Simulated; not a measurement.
# HgSb2K4, PBE: a self-consistent calculation at fixed positions

Program: an electronic-structure code (development build), plane waves with its own PAW datasets. The cell is a known structure type with other elements put in, then strained and with its atoms displaced. It was generated, and needn't be a real material.

## Input

Lengths are in Å, energies in eV and positions fractional. Keys for the starting density, mixing and convergence are left out.

```yaml
crystal:
  lattice:
    - [3.007826, 5.219082, -0.026983]
    - [-2.986781, 5.206931, 0.025254]
    - [-3.077476, 1.72999, 9.496358]
  atoms:
    - { symbol: Hg, position: [0.013202, 0.975294, 0.012648] }
    - { symbol: Sb, position: [0.108239, 0.81659, 0.259043] }
    - { symbol: Sb, position: [0.878072, 0.205917, 0.717907] }
    - { symbol: K, position: [0.420121, 0.182387, 0.172123] }
    - { symbol: K, position: [0.612354, 0.772243, 0.849295] }
    - { symbol: K, position: [0.229735, 0.571792, 0.617652] }
    - { symbol: K, position: [0.794201, 0.369148, 0.377259] }
kpoints:
  mp_grid: { grid: [4, 4, 2], shift: [0.5, 0.5, 0.0] }
magnetization:
  spin_polarized: false
scf:
  occupations: { method: fermi_dirac }
  lower_state_search: "off"
hamiltonian:
  pseudopotentials: { kind: paw }
  xc: pbe
basis:
  ecutwfc: 420
```

## Result

- Free energy: -32935.8417 eV per cell, -4705.1202 eV per atom (its zero depends on the PAW datasets)
- Energy extrapolated to zero smearing: -32935.8409 eV per cell
- Valence electrons: 86
- k-points at the start of the run: 16
- Spin: not polarised

Electrons near each atom are the smooth valence density's integral over a sphere (radii in Å: Hg 1.40, Sb 1.40, K 1.40). The spheres may overlap, only waves up to 11 Å⁻¹ are summed, and the values aren't ionic charges.

| Atom | Electrons |
|---|---|
| Hg 1 | 18.80 |
| Sb 2 | 13.37 |
| Sb 3 | 13.13 |
| K 4 | 7.83 |
| K 5 | 7.82 |
| K 6 | 7.84 |
| K 7 | 7.85 |

Long-wave Fourier components of the smooth valence density, as its integral over the cell times exp(-iG·r), in electrons:

| h k l | d, Å | Re | Im |
|---|---|---|---|
| 0 0 1 | 9.469 | 11.9 | -2.46 |
| 1 1 0 | 5.128 | 33.6 | 0.81 |
| 0 1 1 | 5.117 | 31.9 | 1.11 |
| 1 0 0 | 5.106 | 26.7 | 0.38 |
| 1 0 -1 | 4.912 | 19.6 | 0.55 |
| 1 1 1 | 4.893 | 14.4 | -1.39 |
| 0 1 0 | 4.849 | 17.5 | 0.48 |
| 0 0 2 | 4.735 | -12.3 | -5.15 |
| 0 1 2 | 4.219 | -3.15 | 0.38 |
| 1 1 -1 | 4.203 | -5.90 | 2.76 |
| 1 0 1 | 4.168 | -6.45 | -2.88 |
| 1 0 -2 | 3.868 | 18.3 | 2.14 |
| 1 1 2 | 3.841 | 16.3 | -3.13 |
| 0 1 -1 | 3.803 | 16.9 | 10.8 |

This state isn't known to be the ground state.
